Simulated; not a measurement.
# Ba2Au2Ge2Se8, revPBE: a self-consistent calculation at fixed positions

Program: an electronic-structure code (development build), plane waves with its own PAW datasets. The cell is a known structure type with other elements put in, at an estimated volume. It was generated, and needn't be a real material.

## Input

Lengths are in Å, energies in eV and positions fractional. Keys for the starting density, mixing and convergence are left out.

```yaml
crystal:
  lattice:
    - [-11.19716, 0.0, 0.0]
    - [0.0, -5.488151, 3.325174]
    - [0.0, 5.488151, 3.325174]
  atoms:
    - { symbol: Ba, position: [0.0, 0.99968, 0.99968] }
    - { symbol: Ba, position: [0.5, 0.99968, 0.99968] }
    - { symbol: Au, position: [0.75, 0.60214, 0.26426] }
    - { symbol: Au, position: [0.25, 0.26426, 0.60214] }
    - { symbol: Ge, position: [0.75, 0.26324, 0.69656] }
    - { symbol: Ge, position: [0.25, 0.69656, 0.26324] }
    - { symbol: Se, position: [0.41699, 0.92513, 0.46627] }
    - { symbol: Se, position: [0.58301, 0.46627, 0.92513] }
    - { symbol: Se, position: [0.08301, 0.92513, 0.46627] }
    - { symbol: Se, position: [0.91699, 0.46627, 0.92513] }
    - { symbol: Se, position: [0.75, 0.89248, 0.69392] }
    - { symbol: Se, position: [0.25, 0.69392, 0.89248] }
    - { symbol: Se, position: [0.75, 0.18434, 0.30746] }
    - { symbol: Se, position: [0.25, 0.30746, 0.18434] }
kpoints:
  mp_grid: { grid: [2, 3, 3], shift: [0.5, 0.5, 0.5] }
magnetization:
  spin_polarized: false
scf:
  occupations: { method: fermi_dirac, width: 0.0131 }
  lower_state_search: "off"
hamiltonian:
  pseudopotentials: { kind: paw }
  xc: revpbe
basis:
  ecutwfc: 420
```

## Result

- Free energy: -90626.3879 eV per cell, -6473.3134 eV per atom (its zero depends on the PAW datasets)
- Energy extrapolated to zero smearing: -90626.3805 eV per cell
- Valence electrons: 214
- k-points at the start of the run: 4
- Spin: not polarised

Electrons near each atom are the smooth valence density's integral over a sphere (radii in Å: Ba 1.40, Au 1.40, Ge 1.40, Se 1.40). The spheres may overlap, only waves up to 11 Å⁻¹ are summed, and the values aren't ionic charges.

| Atom | Electrons |
|---|---|
| Ba 1 | 7.36 |
| Ba 2 | 7.36 |
| Au 3 | 17.75 |
| Au 4 | 17.75 |
| Ge 5 | 13.19 |
| Ge 6 | 13.19 |
| Se 7 | 15.02 |
| Se 8 | 15.02 |
| Se 9 | 15.02 |
| Se 10 | 15.02 |
| Se 11 | 15.10 |
| Se 12 | 15.10 |
| Se 13 | 15.02 |
| Se 14 | 15.02 |

Long-wave Fourier components of the smooth valence density, as its integral over the cell times exp(-iG·r), in electrons:

| h k l | d, Å | Re | Im |
|---|---|---|---|
| 0 0 1 | 5.688 | -1.20 | -4.28 |
| 0 1 0 | 5.688 | -1.20 | -4.28 |
| 2 0 0 | 5.599 | -71.3 | 0.00 |
| 0 1 -1 | 5.488 | -51.0 | 0.00 |
| 1 0 1 | 5.071 | -10.9 | 8.10 |
| 1 0 -1 | 5.071 | 10.9 | 8.10 |
| 1 1 0 | 5.071 | 10.9 | -8.10 |
| 1 -1 0 | 5.071 | -10.9 | -8.10 |
| 1 1 -1 | 4.928 | 16.9 | 0.00 |
| 1 -1 1 | 4.928 | -16.9 | 0.00 |
| 2 0 1 | 3.990 | 20.3 | 13.0 |
| 2 0 -1 | 3.990 | 20.3 | -13.0 |
| 2 1 0 | 3.990 | 20.3 | 13.0 |
| 2 -1 0 | 3.990 | 20.3 | -13.0 |

This state isn't known to be the ground state.
